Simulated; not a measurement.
# KNb2Se6, a composed functional: a self-consistent calculation at fixed positions

Program: an electronic-structure code (development build), plane waves with its own PAW datasets. The cell is a known structure type with other elements put in, then strained and with its atoms displaced. It was generated, and needn't be a real material.

## Input

Lengths are in Å, energies in eV and positions fractional. Keys for the starting density, mixing and convergence are left out.

```yaml
crystal:
  lattice:
    - [0.03809, 5.304582, -0.022844]
    - [3.871588, 0.027836, 0.006307]
    - [1.938001, 2.710777, -10.232059]
  atoms:
    - { symbol: K, position: [0.972112, 0.862058, 0.025643] }
    - { symbol: Nb, position: [0.312502, 0.797443, 0.32071] }
    - { symbol: Nb, position: [0.649596, 0.213173, 0.63554] }
    - { symbol: Se, position: [0.253761, 0.263944, 0.552085] }
    - { symbol: Se, position: [0.815986, 0.778584, 0.469789] }
    - { symbol: Se, position: [0.670445, 0.39193, 0.197959] }
    - { symbol: Se, position: [0.146575, 0.343917, 0.206939] }
    - { symbol: Se, position: [0.37694, 0.616962, 0.830786] }
    - { symbol: Se, position: [0.820576, 0.627424, 0.788615] }
kpoints:
  mp_grid: { grid: [4, 5, 2], shift: [0.5, 0.0, 0.0] }
magnetization:
  spin_polarized: false
scf:
  occupations: { method: fermi_dirac, width: 0.0137 }
  lower_state_search: "off"
hamiltonian:
  pseudopotentials: { kind: paw }
  xc: { exchange: pbe, correlation: lyp }
basis:
  ecutwfc: 420
```

## Result

- Free energy: -43456.5565 eV per cell, -4828.5063 eV per atom (its zero depends on the PAW datasets)
- Energy extrapolated to zero smearing: -43456.5526 eV per cell
- Valence electrons: 131
- k-points at the start of the run: 20
- Spin: not polarised

Electrons near each atom are the smooth valence density's integral over a sphere (radii in Å: K 1.40, Nb 1.40, Se 1.40). The spheres may overlap, only waves up to 11 Å⁻¹ are summed, and the values aren't ionic charges.

| Atom | Electrons |
|---|---|
| K 1 | 8.03 |
| Nb 2 | 11.19 |
| Nb 3 | 11.22 |
| Se 4 | 15.07 |
| Se 5 | 15.14 |
| Se 6 | 15.16 |
| Se 7 | 15.25 |
| Se 8 | 15.11 |
| Se 9 | 15.10 |

Long-wave Fourier components of the smooth valence density, as its integral over the cell times exp(-iG·r), in electrons:

| h k l | d, Å | Re | Im |
|---|---|---|---|
| 0 0 1 | 10.223 | -14.4 | -2.17 |
| 1 0 1 | 5.145 | -6.21 | -8.17 |
| 1 0 0 | 5.123 | 0.15 | 2.81 |
| 0 0 2 | 5.112 | -19.3 | -5.11 |
| 1 0 2 | 4.204 | 17.1 | -2.46 |
| 1 0 -1 | 4.168 | 12.1 | 7.11 |
| 0 1 0 | 3.806 | -25.0 | 3.39 |
| 0 1 1 | 3.801 | -23.9 | 4.37 |
| 0 0 3 | 3.408 | -35.5 | 12.2 |
| 0 1 -1 | 3.371 | 2.04 | 8.99 |
| 0 1 2 | 3.361 | -15.5 | 2.57 |
| 1 0 3 | 3.252 | 21.2 | -13.7 |
| 1 0 -2 | 3.225 | 5.92 | 2.52 |
| 1 1 1 | 3.149 | 12.1 | -10.0 |

This state isn't known to be the ground state.
